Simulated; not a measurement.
# H4Ca8N4, r2SCAN: a self-consistent calculation at fixed positions

Program: an electronic-structure code (development build), plane waves with its own PAW datasets. The cell is disordered. It was generated, and needn't be a real material.

## Input

Lengths are in Å, energies in eV and positions fractional. Keys for the starting density, mixing and convergence are left out.

```yaml
crystal:
  lattice:
    - [5.244405, 0.421771, 0.353335]
    - [-0.563965, 7.366184, -0.085194]
    - [0.353437, -0.370534, 7.01183]
  atoms:
    - { symbol: H, position: [0.233729, 0.887539, 0.478221] }
    - { symbol: H, position: [0.716701, 0.224691, 0.140228] }
    - { symbol: H, position: [0.333287, 0.732821, 0.850985] }
    - { symbol: H, position: [0.932447, 0.129837, 0.144397] }
    - { symbol: Ca, position: [0.075247, 0.105741, 0.764314] }
    - { symbol: Ca, position: [0.821455, 0.865158, 0.283906] }
    - { symbol: Ca, position: [0.727265, 0.310219, 0.516621] }
    - { symbol: Ca, position: [0.404592, 0.419948, 0.968351] }
    - { symbol: Ca, position: [0.914626, 0.626558, 0.852112] }
    - { symbol: Ca, position: [0.256904, 0.147749, 0.328984] }
    - { symbol: Ca, position: [0.546419, 0.977286, 0.945638] }
    - { symbol: Ca, position: [0.194804, 0.571494, 0.382744] }
    - { symbol: "N", position: [0.277038, 0.38252, 0.642031] }
    - { symbol: "N", position: [0.595389, 0.980205, 0.593519] }
    - { symbol: "N", position: [0.214275, 0.748638, 0.080197] }
    - { symbol: "N", position: [0.711485, 0.455238, 0.210476] }
kpoints:
  mp_grid: { grid: [4, 3, 3], shift: [0.5, 0.0, 0.0] }
magnetization:
  spin_polarized: false
scf:
  occupations: { method: fermi_dirac }
  lower_state_search: "off"
hamiltonian:
  pseudopotentials: { kind: paw }
  xc: r2scan
basis:
  ecutwfc: 500
```

## Result

- Free energy: -16174.3262 eV per cell, -1010.8954 eV per atom (its zero depends on the PAW datasets)
- Energy extrapolated to zero smearing: -16174.1997 eV per cell
- Valence electrons: 104
- k-points at the start of the run: 18
- Spin: not polarised

Electrons near each atom are the smooth valence density's integral over a sphere (radii in Å: H 0.66, Ca 1.40, N 1.02). The spheres may overlap, only waves up to 11 Å⁻¹ are summed, and the values aren't ionic charges.

| Atom | Electrons |
|---|---|
| H 1 | 0.62 |
| H 2 | 0.55 |
| H 3 | 0.56 |
| H 4 | 0.63 |
| Ca 5 | 8.48 |
| Ca 6 | 8.52 |
| Ca 7 | 8.56 |
| Ca 8 | 8.57 |
| Ca 9 | 8.45 |
| Ca 10 | 8.56 |
| Ca 11 | 8.63 |
| Ca 12 | 8.48 |
| N 13 | 4.66 |
| N 14 | 4.52 |
| N 15 | 4.60 |
| N 16 | 4.53 |

Long-wave Fourier components of the smooth valence density, as its integral over the cell times exp(-iG·r), in electrons:

| h k l | d, Å | Re | Im |
|---|---|---|---|
| 0 1 0 | 7.371 | -0.26 | -6.21 |
| 0 0 1 | 6.969 | 0.71 | -2.21 |
| 0 1 -1 | 5.247 | -5.81 | 9.14 |
| 1 0 0 | 5.239 | -0.23 | -4.61 |
| 0 1 1 | 4.899 | 4.65 | 12.2 |
| 1 0 1 | 4.436 | -4.66 | -0.75 |
| 1 1 0 | 4.292 | -5.52 | 12.8 |
| 1 -1 0 | 4.249 | 1.18 | -2.20 |
| 1 0 -1 | 3.977 | -5.54 | -1.20 |
| 1 -1 1 | 3.860 | -1.02 | -4.29 |
| 1 1 1 | 3.744 | 2.19 | -4.01 |
| 0 2 0 | 3.685 | 10.3 | 0.91 |
| 1 1 -1 | 3.572 | -5.01 | 5.61 |
| 0 0 2 | 3.485 | 0.03 | 12.8 |

This state isn't known to be the ground state.
